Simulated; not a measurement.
# H2Se4Y3, a composed functional: a self-consistent calculation at fixed positions

Program: an electronic-structure code (development build), plane waves with its own PAW datasets. The cell is a stack of two films. It was generated, and needn't be a real material.

## Input

Lengths are in Å, energies in eV and positions fractional. Keys for the starting density, mixing and convergence are left out.

```yaml
crystal:
  lattice:
    - [4.068498, 0.052913, -0.030504]
    - [1.988425, -3.657283, -0.026618]
    - [-0.101409, 0.043629, 13.151031]
  atoms:
    - { symbol: H, position: [0.73705, 0.334215, 0.198196] }
    - { symbol: H, position: [0.098391, 0.639703, 0.077099] }
    - { symbol: Se, position: [0.438521, 0.989961, 0.136943] }
    - { symbol: Se, position: [0.286208, 0.922031, 0.34611] }
    - { symbol: Se, position: [0.547787, 0.275024, 0.598291] }
    - { symbol: Se, position: [0.910109, 0.553432, 0.824258] }
    - { symbol: "Y", position: [0.973769, 0.583747, 0.459211] }
    - { symbol: "Y", position: [0.246583, 0.963696, 0.687423] }
    - { symbol: "Y", position: [0.571439, 0.262675, 0.929079] }
kpoints:
  mp_grid: { grid: [5, 5, 2], shift: [0.0, 0.5, 0.0] }
magnetization:
  spin_polarized: false
scf:
  occupations: { method: fermi_dirac, width: 0.0128 }
  lower_state_search: "off"
hamiltonian:
  pseudopotentials: { kind: paw }
  xc: { exchange: slater, correlation: pbe }
basis:
  ecutwfc: 420
```

## Result

- Free energy: -32522.4833 eV per cell, -3613.6093 eV per atom (its zero depends on the PAW datasets)
- Energy extrapolated to zero smearing: -32522.4817 eV per cell
- Valence electrons: 99
- k-points at the start of the run: 26
- Spin: not polarised

Electrons near each atom are the smooth valence density's integral over a sphere (radii in Å: H 0.66, Se 1.40, Y 1.40). The spheres may overlap, only waves up to 11 Å⁻¹ are summed, and the values aren't ionic charges.

| Atom | Electrons |
|---|---|
| H 1 | 0.39 |
| H 2 | 0.42 |
| Se 3 | 14.61 |
| Se 4 | 14.97 |
| Se 5 | 15.28 |
| Se 6 | 15.18 |
| Y 7 | 8.87 |
| Y 8 | 9.09 |
| Y 9 | 8.86 |

Long-wave Fourier components of the smooth valence density, as its integral over the cell times exp(-iG·r), in electrons:

| h k l | d, Å | Re | Im |
|---|---|---|---|
| 0 0 1 | 13.150 | -7.91 | 8.36 |
| 0 0 2 | 6.575 | -4.33 | 0.96 |
| 0 0 3 | 4.383 | -4.88 | -0.96 |
| 0 1 0 | 3.683 | 8.93 | -3.32 |
| 1 0 0 | 3.599 | -14.0 | -8.67 |
| 0 1 -1 | 3.553 | -10.4 | 21.6 |
| 0 1 1 | 3.540 | 10.5 | -21.7 |
| 1 1 0 | 3.523 | -14.5 | -6.75 |
| 1 0 -1 | 3.481 | 13.3 | -1.54 |
| 1 0 1 | 3.463 | -17.4 | 16.1 |
| 1 1 -1 | 3.417 | 2.77 | -3.06 |
| 1 1 1 | 3.389 | -23.4 | 0.44 |
| 0 0 4 | 3.287 | -30.3 | -6.10 |
| 0 1 -2 | 3.222 | 6.21 | 5.70 |

This state isn't known to be the ground state.
